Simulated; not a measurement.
# O2Pa2Br6, r2SCAN: a self-consistent calculation at fixed positions

Program: an electronic-structure code (development build), plane waves with its own PAW datasets. The cell matches entry 2106490 of the Crystallography Open Database, at 1.017 times its volume per atom.

## Input

Lengths are in Å, energies in eV and positions fractional. Keys for the starting density, mixing and convergence are left out.

```yaml
crystal:
  lattice:
    - [0.0, 3.892932, 0.0]
    - [8.503407, -1.946466, 0.0]
    - [3.768532, 0.0, -8.597196]
  atoms:
    - { symbol: O, position: [0.731, 0.462, 0.579] }
    - { symbol: O, position: [0.269, 0.538, 0.421] }
    - { symbol: Pa, position: [0.196, 0.392, 0.6849] }
    - { symbol: Pa, position: [0.804, 0.608, 0.3151] }
    - { symbol: Br, position: [0.33, 0.66, 0.7505] }
    - { symbol: Br, position: [0.67, 0.34, 0.2495] }
    - { symbol: Br, position: [0.6169, 0.2338, 0.9341] }
    - { symbol: Br, position: [0.3831, 0.7662, 0.0659] }
    - { symbol: Br, position: [0.0479, 0.0958, 0.6497] }
    - { symbol: Br, position: [0.9521, 0.9042, 0.3503] }
kpoints:
  mp_grid: { grid: [5, 3, 2], shift: [0.5, 0.5, 0.0] }
magnetization:
  spin_polarized: false
scf:
  occupations: { method: fermi_dirac }
  lower_state_search: "off"
hamiltonian:
  pseudopotentials: { kind: paw }
  xc: r2scan
basis:
  ecutwfc: 500
```

## Result

- Free energy: -45226.8886 eV per cell, -4522.6889 eV per atom (its zero depends on the PAW datasets)
- Energy extrapolated to zero smearing: -45226.8885 eV per cell
- Valence electrons: 80
- k-points at the start of the run: 16
- Spin: not polarised

Electrons near each atom are the smooth valence density's integral over a sphere (radii in Å: O 0.95, Pa 1.40, Br 1.40). The spheres may overlap, only waves up to 11 Å⁻¹ are summed, and the values aren't ionic charges.

| Atom | Electrons |
|---|---|
| O 1 | 5.85 |
| O 2 | 5.85 |
| Pa 3 | 9.81 |
| Pa 4 | 9.81 |
| Br 5 | 6.15 |
| Br 6 | 6.15 |
| Br 7 | 6.12 |
| Br 8 | 6.12 |
| Br 9 | 6.11 |
| Br 10 | 6.11 |

Long-wave Fourier components of the smooth valence density, as its integral over the cell times exp(-iG·r), in electrons:

| h k l | d, Å | Re | Im |
|---|---|---|---|
| 0 0 1 | 8.597 | -15.0 | 0.00 |
| 0 1 0 | 7.788 | -23.1 | 0.00 |
| 0 1 1 | 7.449 | 25.1 | 0.00 |
| 0 1 -1 | 4.879 | -0.59 | 0.00 |
| 0 1 2 | 4.631 | -1.40 | 0.00 |
| 0 0 2 | 4.299 | -10.3 | 0.00 |
| 0 2 1 | 4.245 | -18.8 | 0.00 |
| 0 2 0 | 3.894 | 3.31 | 0.00 |
| 1 0 0 | 3.777 | 0.94 | 0.00 |
| 1 -1 0 | 3.777 | 0.94 | 0.00 |
| 0 2 2 | 3.724 | 7.24 | 0.00 |
| 1 0 1 | 3.589 | 2.25 | 0.00 |
| 1 -1 -1 | 3.589 | 2.25 | 0.00 |
| 1 0 -1 | 3.340 | -19.7 | 0.00 |

This state isn't known to be the ground state.
